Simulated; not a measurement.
# GaSb, a composed functional: a self-consistent calculation at fixed positions

Program: an electronic-structure code (development build), plane waves with its own PAW datasets. The cell matches entry 9008847 of the Crystallography Open Database, at 1.007 times its volume per atom.

## Input

Lengths are in Å, energies in eV and positions fractional. Keys for the starting density, mixing and convergence are left out.

```yaml
crystal:
  lattice:
    - [0.0, 3.066033, 3.066033]
    - [3.066033, 0.0, 3.066033]
    - [3.066033, 3.066033, 0.0]
  atoms:
    - { symbol: Ga, position: [0.0, 0.0, 0.0] }
    - { symbol: Sb, position: [0.25, 0.25, 0.25] }
kpoints:
  mp_grid: { grid: [3, 3, 3], shift: [0, 0, 0] }
magnetization:
  spin_polarized: false
scf:
  occupations: { method: fermi_dirac }
hamiltonian:
  pseudopotentials: { kind: paw }
  xc: { exchange: pbe, correlation: pbe, exx: { coeff: 0.433 } }
basis:
  ecutwfc: 420
```

## Result

The hybrid ran on the mesh above. Its free energy and density were then corrected to a 5×5×5 mesh, by adding the change that a PBE run showed between the two meshes.

- Free energy: -10275.0352 eV per cell, -5137.5176 eV per atom (its zero depends on the PAW datasets)
- Valence electrons: 28
- k-points at the start of the run: 4
- Spin: not polarised

Electrons near each atom are the smooth valence density's integral over a sphere (radii in Å: Ga 1.40, Sb 1.40). The spheres may overlap, only waves up to 11 Å⁻¹ are summed, and the values aren't ionic charges.

| Atom | Electrons |
|---|---|
| Ga 1 | 12.01 |
| Sb 2 | 13.27 |

Long-wave Fourier components of the smooth valence density, as its integral over the cell times exp(-iG·r), in electrons:

| h k l | d, Å | Re | Im |
|---|---|---|---|
| 0 0 1 | 3.540 | 9.85 | -10.1 |
| 0 1 0 | 3.540 | 9.85 | -10.1 |
| 1 0 0 | 3.540 | 9.85 | -10.1 |
| 1 1 1 | 3.540 | 9.85 | 10.1 |
| 0 1 1 | 3.066 | 0.11 | 0.00 |
| 1 0 1 | 3.066 | 0.11 | 0.00 |
| 1 1 0 | 3.066 | 0.11 | 0.00 |
| 0 1 -1 | 2.168 | 13.8 | 0.00 |
| 1 0 -1 | 2.168 | 13.8 | 0.00 |
| 1 1 2 | 2.168 | 13.8 | 0.00 |
| 1 -1 0 | 2.168 | 13.8 | 0.00 |
| 1 2 1 | 2.168 | 13.8 | 0.00 |
| 2 1 1 | 2.168 | 13.8 | 0.00 |
| 0 1 2 | 1.849 | 6.47 | 5.23 |

This state isn't known to be the ground state.
